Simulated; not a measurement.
# SiO2H4, ωPBEh: a self-consistent calculation at fixed positions

Program: an electronic-structure code (development build), plane waves with its own PAW datasets. The system is an isolated atom, molecule or cluster in a periodic box.

## Input

Lengths are in Å, energies in eV and positions fractional. Keys for the starting density, mixing and convergence are left out.

```yaml
crystal:
  lattice:
    - [15.077419, 0.0, 0.0]
    - [0.0, 13.393775, 0.0]
    - [0.0, 0.0, 13.220191]
  atoms:
    - { symbol: Si, position: [0.561067442, 0.477322914, 0.527725528] }
    - { symbol: O, position: [0.4575541, 0.424183624, 0.5503079] }
    - { symbol: O, position: [0.399424809, 0.479756478, 0.498396508] }
    - { symbol: H, position: [0.561430761, 0.58066391, 0.568696892] }
    - { symbol: H, position: [0.627489738, 0.41933609, 0.575157945] }
    - { symbol: H, position: [0.579880908, 0.483723774, 0.424842055] }
    - { symbol: H, position: [0.372510262, 0.523668092, 0.548865981] }
kpoints:
  mp_grid: { grid: [1, 1, 1], shift: [0, 0, 0] }
magnetization:
  spin_polarized: false
scf:
  occupations: { method: fermi_dirac, width: 0.044 }
hamiltonian:
  pseudopotentials: { kind: paw }
  xc: wpbeh
basis:
  ecutwfc: 420
```

## Result

- Free energy: -1832.0290 eV per cell, -261.7184 eV per atom (its zero depends on the PAW datasets)
- Valence electrons: 20
- k-points at the start of the run: 1
- Spin: not polarised

Electrons near each atom are the smooth valence density's integral over a sphere (radii in Å: Si 1.40, O 0.95, H 0.66). The spheres may overlap, only waves up to 11 Å⁻¹ are summed, and the values aren't ionic charges.

| Atom | Electrons |
|---|---|
| Si 1 | 4.56 |
| O 2 | 5.96 |
| O 3 | 6.03 |
| H 4 | 0.73 |
| H 5 | 0.77 |
| H 6 | 0.79 |
| H 7 | 1.03 |

Long-wave Fourier components of the smooth valence density, as its integral over the cell times exp(-iG·r), in electrons:

| h k l | d, Å | Re | Im |
|---|---|---|---|
| 1 0 0 | 15.077 | -17.2 | -2.84 |
| 0 1 0 | 13.394 | -18.4 | -4.06 |
| 0 0 1 | 13.220 | -18.7 | 3.06 |
| 1 1 0 | 10.013 | 15.0 | 6.37 |
| 1 -1 0 | 10.013 | 16.5 | -0.82 |
| 1 0 1 | 9.940 | 16.2 | 0.20 |
| 1 0 -1 | 9.940 | 16.0 | 5.65 |
| 0 1 1 | 9.409 | 18.1 | 1.16 |
| 0 1 -1 | 9.409 | 16.4 | 6.44 |
| 1 1 1 | 7.982 | -15.0 | -3.98 |
| 1 1 -1 | 7.982 | -13.1 | -8.45 |
| 1 -1 1 | 7.982 | -14.8 | 2.99 |
| 1 -1 -1 | 7.982 | -16.2 | -1.97 |
| 2 0 0 | 7.539 | 10.2 | 4.68 |

This state isn't known to be the ground state.
